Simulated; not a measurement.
# ReCr, r2SCAN: a self-consistent calculation at fixed positions

Program: an electronic-structure code (development build), plane waves with its own PAW datasets. The cell is a known structure type with other elements put in, at an estimated volume. It was generated, and needn't be a real material.

## Input

Lengths are in Å, energies in eV and positions fractional. Keys for the starting density, mixing and convergence are left out.

```yaml
crystal:
  lattice:
    - [0.0, 2.493221, 2.493221]
    - [2.493221, 0.0, 2.493221]
    - [2.493221, 2.493221, 0.0]
  atoms:
    - { symbol: Re, position: [0.5, 0.5, 0.5] }
    - { symbol: Cr, position: [0.0, 0.0, 0.0] }
kpoints:
  mp_grid: { grid: [6, 6, 6], shift: [0.0, 0.0, 0.0] }
magnetization:
  spin_polarized: false
scf:
  occupations: { method: gaussian, width: 0.0272 }
  lower_state_search: "off"
hamiltonian:
  pseudopotentials: { kind: paw }
  xc: r2scan
basis:
  ecutwfc: 500
```

## Result

- Free energy: -14260.6944 eV per cell, -7130.3472 eV per atom (its zero depends on the PAW datasets)
- Energy extrapolated to zero smearing: -14260.6931 eV per cell
- Valence electrons: 29
- k-points at the start of the run: 16
- Spin: not polarised

Electrons near each atom are the smooth valence density's integral over a sphere (radii in Å: Re 1.40, Cr 1.40). The spheres may overlap, only waves up to 11 Å⁻¹ are summed, and the values aren't ionic charges.

| Atom | Electrons |
|---|---|
| Re 1 | 13.75 |
| Cr 2 | 13.92 |

Long-wave Fourier components of the smooth valence density, as its integral over the cell times exp(-iG·r), in electrons:

| h k l | d, Å | Re | Im |
|---|---|---|---|
| 0 0 1 | 2.879 | 1.27 | 0.00 |
| 0 1 0 | 2.879 | 1.27 | 0.00 |
| 1 0 0 | 2.879 | 1.27 | 0.00 |
| 1 1 1 | 2.879 | 1.27 | 0.00 |
| 0 1 1 | 2.493 | 14.6 | 0.00 |
| 1 0 1 | 2.493 | 14.6 | 0.00 |
| 1 1 0 | 2.493 | 14.6 | 0.00 |
| 0 1 -1 | 1.763 | 9.14 | 0.00 |
| 1 0 -1 | 1.763 | 9.14 | 0.00 |
| 1 1 2 | 1.763 | 9.14 | 0.00 |
| 1 2 1 | 1.763 | 9.14 | 0.00 |
| 1 -1 0 | 1.763 | 9.14 | 0.00 |
| 2 1 1 | 1.763 | 9.14 | 0.00 |
| 0 1 2 | 1.504 | 2.16 | 0.00 |

This state isn't known to be the ground state.
